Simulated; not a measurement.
# Tm2Fe2P2F2, PBE +U: a self-consistent calculation at fixed positions

Program: an electronic-structure code (development build), plane waves with its own PAW datasets. The cell is a known structure type with other elements put in, at an estimated volume. It was generated, and needn't be a real material.

## Input

Lengths are in Å, energies in eV and positions fractional. Keys for the starting density, mixing and convergence are left out.

```yaml
crystal:
  lattice:
    - [3.795631, 0.0, 0.0]
    - [0.0, 3.795631, 0.0]
    - [0.0, 0.0, 8.431732]
  atoms:
    - { symbol: Tm, position: [0.5, 0.0, 0.16119], spin: 2.0 }
    - { symbol: Tm, position: [0.0, 0.5, 0.83881], spin: -2.0 }
    - { symbol: Fe, position: [0.0, 0.0, 0.5], spin: 4.0 }
    - { symbol: Fe, position: [0.5, 0.5, 0.5], spin: -4.0 }
    - { symbol: P, position: [0.0, 0.5, 0.3411], spin: 0.0 }
    - { symbol: P, position: [0.5, 0.0, 0.6589], spin: 0.0 }
    - { symbol: F, position: [0.0, 0.0, 0.0], spin: 0.0 }
    - { symbol: F, position: [0.5, 0.5, 0.0], spin: 0.0 }
kpoints:
  mp_grid: { grid: [5, 5, 2], shift: [0.5, 0.5, 0.5] }
magnetization:
  spin_polarized: true
scf:
  occupations: { method: gaussian, width: 0.0519 }
hamiltonian:
  pseudopotentials: { kind: paw }
  xc: pbe
  hubbard:
    projectors: all-electron-ortho-atomic
    sites:
      - { species: Fe, l: d, u_eff: 4.76 }
      - { species: Tm, l: f, u_eff: 3.19 }
    double_counting: amf
basis:
  ecutwfc: 420
```

## Result

- Free energy: -37926.8147 eV per cell, -4740.8518 eV per atom (its zero depends on the PAW datasets)
- Energy extrapolated to zero smearing: -37926.8038 eV per cell
- Valence electrons: 102
- k-points at the start of the run: 25 (the crystal's symmetry wasn't imposed)
- Spin: collinear
- Total spin moment of the cell: about 0.0 μB

Electrons near each atom are the smooth valence density's integral over a sphere (radii in Å: Tm 1.40, Fe 1.40, P 1.39, F 0.96). The spheres may overlap, only waves up to 11 Å⁻¹ are summed, and the values aren't ionic charges. The spin moments are the program's own, from other spheres that don't overlap.

| Atom | Electrons | Spin moment, μB |
|---|---|---|
| Tm 1 | 20.82 | 1.42 |
| Tm 2 | 20.82 | -1.42 |
| Fe 3 | 15.94 | 0.47 |
| Fe 4 | 15.94 | -0.48 |
| P 5 | 4.93 | 0.01 |
| P 6 | 4.93 | -0.01 |
| F 7 | 6.76 | 0.00 |
| F 8 | 6.76 | 0.00 |

Long-wave Fourier components of the smooth valence density, as its integral over the cell times exp(-iG·r), in electrons:

| h k l | d, Å | Re | Im |
|---|---|---|---|
| 0 0 1 | 8.432 | 1.07 | 0.00 |
| 0 0 2 | 4.216 | 20.0 | 0.00 |
| 0 1 1 | 3.461 | 0.00 | -24.7 |
| 0 1 -1 | 3.461 | 0.00 | 24.7 |
| 1 0 1 | 3.461 | 0.00 | 24.7 |
| 1 0 -1 | 3.461 | 0.00 | -24.7 |
| 0 1 2 | 2.821 | 0.00 | -30.1 |
| 0 1 -2 | 2.821 | 0.00 | 30.1 |
| 1 0 2 | 2.821 | 0.00 | 30.1 |
| 1 0 -2 | 2.821 | 0.00 | -30.2 |
| 0 0 3 | 2.811 | -38.5 | 0.00 |
| 1 1 0 | 2.684 | -0.64 | 0.00 |
| 1 -1 0 | 2.684 | -0.62 | 0.00 |
| 1 1 1 | 2.558 | -24.6 | 0.00 |

A later search on this cell and these settings reached a state 5.8 meV per atom lower, so the state above isn't the ground state. An open f shell has many self-consistent states, and a run often ends in a higher one.
